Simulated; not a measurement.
# Ni4Ge4Ti4, r2SCAN: a self-consistent calculation at fixed positions

Program: an electronic-structure code (development build), plane waves with its own PAW datasets. The cell is a known structure type with other elements put in, at an estimated volume. It was generated, and needn't be a real material.

## Input

Lengths are in Å, energies in eV and positions fractional. Keys for the starting density, mixing and convergence are left out.

```yaml
crystal:
  lattice:
    - [6.333253, 0.0, 0.0]
    - [0.0, 7.228277, 0.0]
    - [0.0, 0.0, 3.780134]
  atoms:
    - { symbol: Ni, position: [0.142, 0.5609, 0.25] }
    - { symbol: Ni, position: [0.858, 0.4391, 0.75] }
    - { symbol: Ni, position: [0.642, 0.9391, 0.25] }
    - { symbol: Ni, position: [0.358, 0.0609, 0.75] }
    - { symbol: Ge, position: [0.7651, 0.6229, 0.25] }
    - { symbol: Ge, position: [0.2349, 0.3771, 0.75] }
    - { symbol: Ge, position: [0.2651, 0.8771, 0.25] }
    - { symbol: Ge, position: [0.7349, 0.1229, 0.75] }
    - { symbol: Ti, position: [0.0212, 0.1803, 0.25] }
    - { symbol: Ti, position: [0.9788, 0.8197, 0.75] }
    - { symbol: Ti, position: [0.5212, 0.3197, 0.25] }
    - { symbol: Ti, position: [0.4788, 0.6803, 0.75] }
kpoints:
  mp_grid: { grid: [3, 3, 5], shift: [0.0, 0.5, 0.0] }
magnetization:
  spin_polarized: false
scf:
  occupations: { method: gaussian, width: 0.0184 }
  lower_state_search: "off"
hamiltonian:
  pseudopotentials: { kind: paw }
  xc: r2scan
basis:
  ecutwfc: 500
```

## Result

- Free energy: -50618.4696 eV per cell, -4218.2058 eV per atom (its zero depends on the PAW datasets)
- Energy extrapolated to zero smearing: -50618.4689 eV per cell
- Valence electrons: 176
- k-points at the start of the run: 12
- Spin: not polarised

Electrons near each atom are the smooth valence density's integral over a sphere (radii in Å: Ni 1.38, Ge 1.40, Ti 1.40). The spheres may overlap, only waves up to 11 Å⁻¹ are summed, and the values aren't ionic charges.

| Atom | Electrons |
|---|---|
| Ni 1 | 17.92 |
| Ni 2 | 17.92 |
| Ni 3 | 17.92 |
| Ni 4 | 17.92 |
| Ge 5 | 13.44 |
| Ge 6 | 13.44 |
| Ge 7 | 13.44 |
| Ge 8 | 13.44 |
| Ti 9 | 10.78 |
| Ti 10 | 10.78 |
| Ti 11 | 10.78 |
| Ti 12 | 10.78 |

Long-wave Fourier components of the smooth valence density, as its integral over the cell times exp(-iG·r), in electrons:

| h k l | d, Å | Re | Im |
|---|---|---|---|
| 1 1 0 | 4.763 | -24.3 | 0.00 |
| 1 -1 0 | 4.763 | -24.3 | 0.00 |
| 0 2 0 | 3.614 | 22.6 | 0.00 |
| 0 1 1 | 3.350 | 21.7 | 0.00 |
| 0 1 -1 | 3.350 | -21.7 | 0.00 |
| 2 0 0 | 3.167 | -22.0 | 0.00 |
| 1 2 0 | 3.139 | 6.53 | 0.00 |
| 1 -2 0 | 3.139 | -6.53 | 0.00 |
| 1 1 1 | 2.961 | 10.1 | 0.00 |
| 1 1 -1 | 2.961 | -10.1 | 0.00 |
| 1 -1 1 | 2.961 | 10.1 | 0.00 |
| 1 -1 -1 | 2.961 | -10.1 | 0.00 |
| 2 1 0 | 2.901 | 7.91 | 0.00 |
| 2 -1 0 | 2.901 | -7.91 | 0.00 |

This state isn't known to be the ground state.
